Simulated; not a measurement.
# K4N4C4S4, PBE: a self-consistent calculation at fixed positions

Program: an electronic-structure code (development build), plane waves with its own PAW datasets. The cell is strained, with displaced atoms. It was generated, and needn't be a real material.

## Input

Lengths are in Å, energies in eV and positions fractional. Keys for the starting density, mixing and convergence are left out.

```yaml
crystal:
  lattice:
    - [6.667901, 0.009044, 0.038022]
    - [0.010293, 7.607004, 0.066041]
    - [0.037879, 0.057808, 6.535978]
  atoms:
    - { symbol: K, position: [0.216773, 0.995044, 0.746574] }
    - { symbol: K, position: [0.783197, 0.492232, 0.254465] }
    - { symbol: K, position: [0.788963, 0.990755, 0.262299] }
    - { symbol: K, position: [0.198221, 0.49443, 0.750324] }
    - { symbol: "N", position: [0.071283, 0.249645, 0.411451] }
    - { symbol: "N", position: [0.936322, 0.245826, 0.924836] }
    - { symbol: "N", position: [0.057626, 0.727608, 0.1096] }
    - { symbol: "N", position: [0.928921, 0.75076, 0.602155] }
    - { symbol: C, position: [0.208373, 0.255843, 0.282051] }
    - { symbol: C, position: [0.788566, 0.249108, 0.792885] }
    - { symbol: C, position: [0.197982, 0.729828, 0.223047] }
    - { symbol: C, position: [0.802428, 0.758866, 0.726681] }
    - { symbol: S, position: [0.392987, 0.242364, 0.073015] }
    - { symbol: S, position: [0.619759, 0.249408, 0.600851] }
    - { symbol: S, position: [0.378801, 0.748342, 0.41055] }
    - { symbol: S, position: [0.617157, 0.744318, 0.897876] }
kpoints:
  mp_grid: { grid: [3, 3, 3], shift: [0.0, 0.0, 0.0] }
magnetization:
  spin_polarized: false
scf:
  occupations: { method: fermi_dirac, width: 0.049 }
  lower_state_search: "off"
hamiltonian:
  pseudopotentials: { kind: paw }
  xc: pbe
basis:
  ecutwfc: 420
```

## Result

- Free energy: -12303.8674 eV per cell, -768.9917 eV per atom (its zero depends on the PAW datasets)
- Energy extrapolated to zero smearing: -12303.8674 eV per cell
- Valence electrons: 96
- k-points at the start of the run: 14
- Spin: not polarised

Electrons near each atom are the smooth valence density's integral over a sphere (radii in Å: K 1.40, N 1.02, C 1.06, S 1.32). The spheres may overlap, only waves up to 11 Å⁻¹ are summed, and the values aren't ionic charges.

| Atom | Electrons |
|---|---|
| K 1 | 7.84 |
| K 2 | 7.85 |
| K 3 | 7.83 |
| K 4 | 7.84 |
| N 5 | 5.14 |
| N 6 | 4.98 |
| N 7 | 5.24 |
| N 8 | 5.34 |
| C 9 | 4.36 |
| C 10 | 4.27 |
| C 11 | 4.61 |
| C 12 | 4.85 |
| S 13 | 5.35 |
| S 14 | 5.55 |
| S 15 | 5.50 |
| S 16 | 5.63 |

Long-wave Fourier components of the smooth valence density, as its integral over the cell times exp(-iG·r), in electrons:

| h k l | d, Å | Re | Im |
|---|---|---|---|
| 0 1 0 | 7.606 | -0.87 | 0.01 |
| 1 0 0 | 6.668 | 13.4 | 0.57 |
| 0 0 1 | 6.535 | -0.31 | 0.56 |
| 1 1 0 | 5.020 | -1.41 | 1.13 |
| 1 -1 0 | 5.008 | -0.82 | -0.22 |
| 0 1 1 | 5.000 | -0.69 | -0.18 |
| 0 1 -1 | 4.914 | -1.06 | -2.16 |
| 1 0 1 | 4.694 | 4.32 | -0.17 |
| 1 0 -1 | 4.641 | -5.00 | 1.01 |
| 1 1 1 | 4.021 | -1.40 | -0.75 |
| 1 -1 -1 | 3.980 | -0.08 | -0.76 |
| 1 -1 1 | 3.969 | 1.17 | 0.02 |
| 1 1 -1 | 3.943 | -1.97 | 0.86 |
| 0 2 0 | 3.803 | -16.6 | -0.11 |

This state isn't known to be the ground state.
